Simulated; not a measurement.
# In2Er2, PBE +U: a self-consistent calculation at fixed positions

Program: an electronic-structure code (development build), plane waves with its own PAW datasets. The cell matches entry 2310306 of the Crystallography Open Database, at 0.981 times its volume per atom.

## Input

Lengths are in Å, energies in eV and positions fractional. Keys for the starting density, mixing and convergence are left out.

```yaml
crystal:
  lattice:
    - [3.72101041, 3.72101041, 0.0]
    - [0.0, 3.72101041, 3.72101041]
    - [3.72101041, 0.0, 3.72101041]
  atoms:
    - { symbol: In, position: [0.25, 0.25, 0.25] }
    - { symbol: In, position: [0.75, 0.75, 0.75] }
    - { symbol: Er, position: [0.0, 0.0, 0.0] }
    - { symbol: Er, position: [0.5, 0.5, 0.5] }
kpoints:
  mp_grid: { grid: [4, 4, 4], shift: [0.0, 0.0, 0.0] }
magnetization:
  spin_polarized: true
scf:
  occupations: { method: fermi_dirac }
hamiltonian:
  pseudopotentials: { kind: paw }
  xc: pbe
  hubbard:
    projectors: all-electron-ortho-atomic
    sites: [{ species: Er, l: f, u_eff: 5.89 }]
basis:
  ecutwfc: 420
```

## Result

- Free energy: -35370.4316 eV per cell, -8842.6079 eV per atom (its zero depends on the PAW datasets)
- Energy extrapolated to zero smearing: -35370.3719 eV per cell
- Valence electrons: 70
- k-points at the start of the run: 36 (the crystal's symmetry wasn't imposed)
- Spin: collinear
- Total spin moment of the cell: about 6.2 μB

Electrons near each atom are the smooth valence density's integral over a sphere (radii in Å: In 1.40, Er 1.40). The spheres may overlap, only waves up to 11 Å⁻¹ are summed, and the values aren't ionic charges. The spin moments are the program's own, from other spheres that don't overlap.

| Atom | Electrons | Spin moment, μB |
|---|---|---|
| In 1 | 11.55 | 0.00 |
| In 2 | 11.55 | 0.00 |
| Er 3 | 19.81 | 3.04 |
| Er 4 | 19.81 | 3.04 |

Long-wave Fourier components of the smooth valence density, as its integral over the cell times exp(-iG·r), in electrons:

| h k l | d, Å | Re | Im |
|---|---|---|---|
| 0 1 1 | 3.721 | 14.5 | 0.00 |
| 1 0 1 | 3.721 | 14.5 | 0.00 |
| 1 1 0 | 3.721 | 14.5 | 0.00 |
| 0 1 -1 | 2.631 | 39.3 | 0.00 |
| 1 0 -1 | 2.631 | 39.3 | 0.00 |
| 1 1 2 | 2.631 | 39.3 | 0.00 |
| 1 2 1 | 2.631 | 39.3 | 0.00 |
| 1 -1 0 | 2.631 | 39.3 | 0.00 |
| 2 1 1 | 2.631 | 39.3 | 0.00 |
| 0 0 2 | 2.148 | 11.6 | 0.00 |
| 0 2 0 | 2.148 | 11.6 | 0.00 |
| 2 0 0 | 2.148 | 11.6 | 0.00 |
| 2 2 2 | 2.148 | 11.6 | 0.00 |
| 0 2 2 | 1.861 | 27.0 | 0.00 |

A later search on this cell and these settings reached a lower state, so the state above isn't the ground state. An open f shell has many self-consistent states, and a run often ends in a higher one.
